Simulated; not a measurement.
# Ge2BrAu2, r2SCAN: a self-consistent calculation at fixed positions

Program: an electronic-structure code (development build), plane waves with its own PAW datasets. The cell is a known structure type with other elements put in, then strained and with its atoms displaced. It was generated, and needn't be a real material.

## Input

Lengths are in Å, energies in eV and positions fractional. Keys for the starting density, mixing and convergence are left out.

```yaml
crystal:
  lattice:
    - [-0.000959, 4.356037, 0.016386]
    - [4.397184, -0.000959, -8.2e-05]
    - [2.198207, 2.158652, -5.038845]
  atoms:
    - { symbol: Ge, position: [0.38427, 0.398314, 0.282778] }
    - { symbol: Ge, position: [0.624577, 0.644311, 0.654411] }
    - { symbol: Br, position: [0.01098, 0.079858, 0.987333] }
    - { symbol: Au, position: [0.778219, 0.230511, 0.496979] }
    - { symbol: Au, position: [0.293093, 0.729235, 0.495746] }
kpoints:
  mp_grid: { grid: [5, 5, 4], shift: [0.5, 0.5, 0.5] }
magnetization:
  spin_polarized: false
scf:
  occupations: { method: gaussian, width: 0.0748 }
  lower_state_search: "off"
hamiltonian:
  pseudopotentials: { kind: paw }
  xc: r2scan
basis:
  ecutwfc: 500
```

## Result

- Free energy: -37720.6949 eV per cell, -7544.1390 eV per atom (its zero depends on the PAW datasets)
- Energy extrapolated to zero smearing: -37720.6932 eV per cell
- Valence electrons: 73
- k-points at the start of the run: 50
- Spin: not polarised

Electrons near each atom are the smooth valence density's integral over a sphere (radii in Å: Ge 1.40, Br 1.40, Au 1.40). The spheres may overlap, only waves up to 11 Å⁻¹ are summed, and the values aren't ionic charges.

| Atom | Electrons |
|---|---|
| Ge 1 | 13.35 |
| Ge 2 | 14.26 |
| Br 3 | 6.08 |
| Au 4 | 18.22 |
| Au 5 | 18.61 |

Long-wave Fourier components of the smooth valence density, as its integral over the cell times exp(-iG·r), in electrons:

| h k l | d, Å | Re | Im |
|---|---|---|---|
| 0 0 1 | 5.047 | -35.5 | -2.14 |
| 0 1 1 | 4.031 | -3.81 | -2.23 |
| 0 1 0 | 4.031 | -12.1 | 0.01 |
| 1 0 0 | 4.010 | -13.2 | 0.50 |
| 1 0 1 | 3.989 | -1.99 | -1.49 |
| 1 -1 0 | 3.095 | -0.28 | 11.7 |
| 1 1 1 | 3.094 | -3.58 | 1.03 |
| 1 0 -1 | 2.672 | 19.4 | -4.31 |
| 0 1 2 | 2.672 | 19.2 | 3.84 |
| 0 1 -1 | 2.672 | 17.7 | -6.65 |
| 1 0 2 | 2.653 | 18.0 | 6.74 |
| 1 -1 -1 | 2.645 | 14.6 | -6.28 |
| 1 1 0 | 2.644 | 23.1 | -3.40 |
| 1 -1 1 | 2.632 | 14.4 | -7.82 |

This state isn't known to be the ground state.
